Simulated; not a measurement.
# Ba4Ge2Se7Os, PBE: a self-consistent calculation at fixed positions

Program: an electronic-structure code (development build), plane waves with its own PAW datasets. The cell is a crystal's, with a point defect. It was generated, and needn't be a real material.

## Input

Lengths are in Å, energies in eV and positions fractional. Keys for the starting density, mixing and convergence are left out.

```yaml
crystal:
  lattice:
    - [6.81025, 0.036827, 0.075833]
    - [0.037343, 6.874043, 0.028569]
    - [-2.833424, 0.019075, 8.477261]
  atoms:
    - { symbol: Ba, position: [0.316671, 0.195473, 0.094195] }
    - { symbol: Ba, position: [0.744589, 0.776327, 0.943694] }
    - { symbol: Ba, position: [0.214021, 0.263442, 0.536245] }
    - { symbol: Ba, position: [0.775427, 0.769339, 0.445384] }
    - { symbol: Ge, position: [0.819396, 0.250419, 0.732016] }
    - { symbol: Ge, position: [0.245039, 0.740284, 0.306573] }
    - { symbol: Se, position: [0.606442, 0.257756, 0.43818] }
    - { symbol: Se, position: [0.381068, 0.750621, 0.548378] }
    - { symbol: Se, position: [0.028407, 0.485029, 0.183605] }
    - { symbol: Se, position: [0.990617, 0.999172, 0.753207] }
    - { symbol: Se, position: [0.010831, 0.498552, 0.764251] }
    - { symbol: Os, position: [0.980046, 0.011403, 0.212483] }
    - { symbol: Se, position: [0.593636, 0.23491, 0.840265] }
    - { symbol: Se, position: [0.426895, 0.768294, 0.144656] }
kpoints:
  mp_grid: { grid: [3, 3, 2], shift: [0.0, 0.0, 0.0] }
magnetization:
  spin_polarized: false
scf:
  occupations: { method: fermi_dirac }
  lower_state_search: "off"
hamiltonian:
  pseudopotentials: { kind: paw }
  xc: pbe
basis:
  ecutwfc: 420
```

## Result

- Free energy: -82064.1545 eV per cell, -5861.7253 eV per atom (its zero depends on the PAW datasets)
- Energy extrapolated to zero smearing: -82064.0096 eV per cell
- Valence electrons: 196
- k-points at the start of the run: 10
- Spin: not polarised

Electrons near each atom are the smooth valence density's integral over a sphere (radii in Å: Ba 1.40, Ge 1.40, Se 1.40, Os 1.40). The spheres may overlap, only waves up to 11 Å⁻¹ are summed, and the values aren't ionic charges.

| Atom | Electrons |
|---|---|
| Ba 1 | 7.42 |
| Ba 2 | 7.43 |
| Ba 3 | 7.41 |
| Ba 4 | 7.42 |
| Ge 5 | 14.10 |
| Ge 6 | 13.70 |
| Se 7 | 15.06 |
| Se 8 | 15.32 |
| Se 9 | 15.07 |
| Se 10 | 15.44 |
| Se 11 | 15.30 |
| Os 12 | 14.65 |
| Se 13 | 15.39 |
| Se 14 | 15.29 |

Long-wave Fourier components of the smooth valence density, as its integral over the cell times exp(-iG·r), in electrons:

| h k l | d, Å | Re | Im |
|---|---|---|---|
| 0 0 1 | 8.508 | -7.16 | -0.48 |
| 0 1 0 | 6.874 | 5.45 | -2.22 |
| 1 0 0 | 6.483 | 15.4 | -0.62 |
| 1 0 -1 | 6.143 | 41.9 | -4.87 |
| 0 1 1 | 5.368 | 34.3 | -2.31 |
| 0 1 -1 | 5.326 | -30.8 | -0.97 |
| 1 1 0 | 4.747 | 26.2 | 1.21 |
| 1 -1 0 | 4.686 | -33.4 | 11.3 |
| 1 1 -1 | 4.595 | -12.0 | -2.86 |
| 1 -1 -1 | 4.566 | 0.00 | 1.60 |
| 1 0 1 | 4.530 | -18.1 | 14.2 |
| 0 0 2 | 4.254 | -37.9 | -6.96 |
| 1 0 -2 | 4.195 | -28.4 | 8.52 |
| 1 1 1 | 3.806 | -23.7 | 2.69 |

This state isn't known to be the ground state.
